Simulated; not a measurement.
# O8Nb2B2, r2SCAN: a self-consistent calculation at fixed positions

Program: an electronic-structure code (development build), plane waves with its own PAW datasets. The cell is a known structure type with other elements put in, then strained and with its atoms displaced. It was generated, and needn't be a real material. It carries a charge of -1 e.

## Input

Lengths are in Å, energies in eV and positions fractional. Keys for the starting density, mixing and convergence are left out.

```yaml
crystal:
  lattice:
    - [-3.210866, 3.187086, 2.76029]
    - [3.215682, -3.229379, 2.813641]
    - [3.070058, 3.088571, -2.808186]
  atoms:
    - { symbol: O, position: [0.457759, 0.280165, 0.17162] }
    - { symbol: O, position: [0.048407, 0.402549, 0.331784] }
    - { symbol: O, position: [0.175966, 0.331535, 0.827986] }
    - { symbol: O, position: [0.08544, 0.718944, 0.648567] }
    - { symbol: O, position: [0.255144, 0.954909, 0.316716] }
    - { symbol: O, position: [0.689251, 0.537523, 0.823331] }
    - { symbol: O, position: [0.573866, 0.907407, 0.68476] }
    - { symbol: O, position: [0.670983, 0.830538, 0.164293] }
    - { symbol: Nb, position: [0.996047, 0.995035, 0.004192] }
    - { symbol: Nb, position: [0.770495, 0.271893, 0.542927] }
    - { symbol: B, position: [0.461013, 0.448559, 0.943628] }
    - { symbol: B, position: [0.245488, 0.722764, 0.481681] }
kpoints:
  mp_grid: { grid: [4, 4, 4], shift: [0.0, 0.0, 0.0] }
magnetization:
  spin_polarized: false
scf:
  occupations: { method: fermi_dirac, width: 0.0159 }
  lower_state_search: "off"
hamiltonian:
  pseudopotentials: { kind: paw }
  xc: r2scan
total_charge: -1
basis:
  ecutwfc: 500
```

## Result

- Free energy: -13983.8533 eV per cell, -1165.3211 eV per atom (its zero depends on the PAW datasets)
- Energy extrapolated to zero smearing: -13983.8518 eV per cell
- Valence electrons: 81
- k-points at the start of the run: 36
- Spin: not polarised

Electrons near each atom are the smooth valence density's integral over a sphere (radii in Å: O 0.95, Nb 1.40, B 1.15). The spheres may overlap, only waves up to 11 Å⁻¹ are summed, and the values aren't ionic charges.

| Atom | Electrons |
|---|---|
| O 1 | 5.88 |
| O 2 | 6.06 |
| O 3 | 6.20 |
| O 4 | 6.05 |
| O 5 | 5.88 |
| O 6 | 6.04 |
| O 7 | 5.99 |
| O 8 | 5.84 |
| Nb 9 | 12.12 |
| Nb 10 | 11.82 |
| B 11 | 5.48 |
| B 12 | 5.81 |

Long-wave Fourier components of the smooth valence density, as the integral over the cell of the density times exp(-iG·r), in electrons:

| h k l | d, Å | Re | Im |
|---|---|---|---|
| 1 -1 0 | 4.540 | 0.15 | -0.41 |
| 0 0 1 | 4.341 | 0.25 | 2.32 |
| 0 1 -1 | 4.197 | 8.06 | 8.34 |
| 0 1 0 | 4.171 | 3.70 | -4.59 |
| 1 0 -1 | 4.166 | 5.28 | -3.18 |
| 1 0 0 | 4.135 | 5.65 | 3.02 |
| 1 -1 -1 | 3.140 | 27.3 | 2.02 |
| 1 -1 1 | 3.135 | 23.3 | -1.25 |
| 1 1 -1 | 2.787 | -1.48 | 0.40 |
| 1 -2 1 | 2.557 | -5.98 | -5.89 |
| 1 -2 0 | 2.553 | 1.63 | 0.53 |
| 2 -1 -1 | 2.536 | -1.93 | -5.33 |
| 2 -1 0 | 2.528 | -5.05 | 1.34 |
| 0 1 -2 | 2.483 | -1.62 | 3.74 |

This state isn't known to be the ground state.
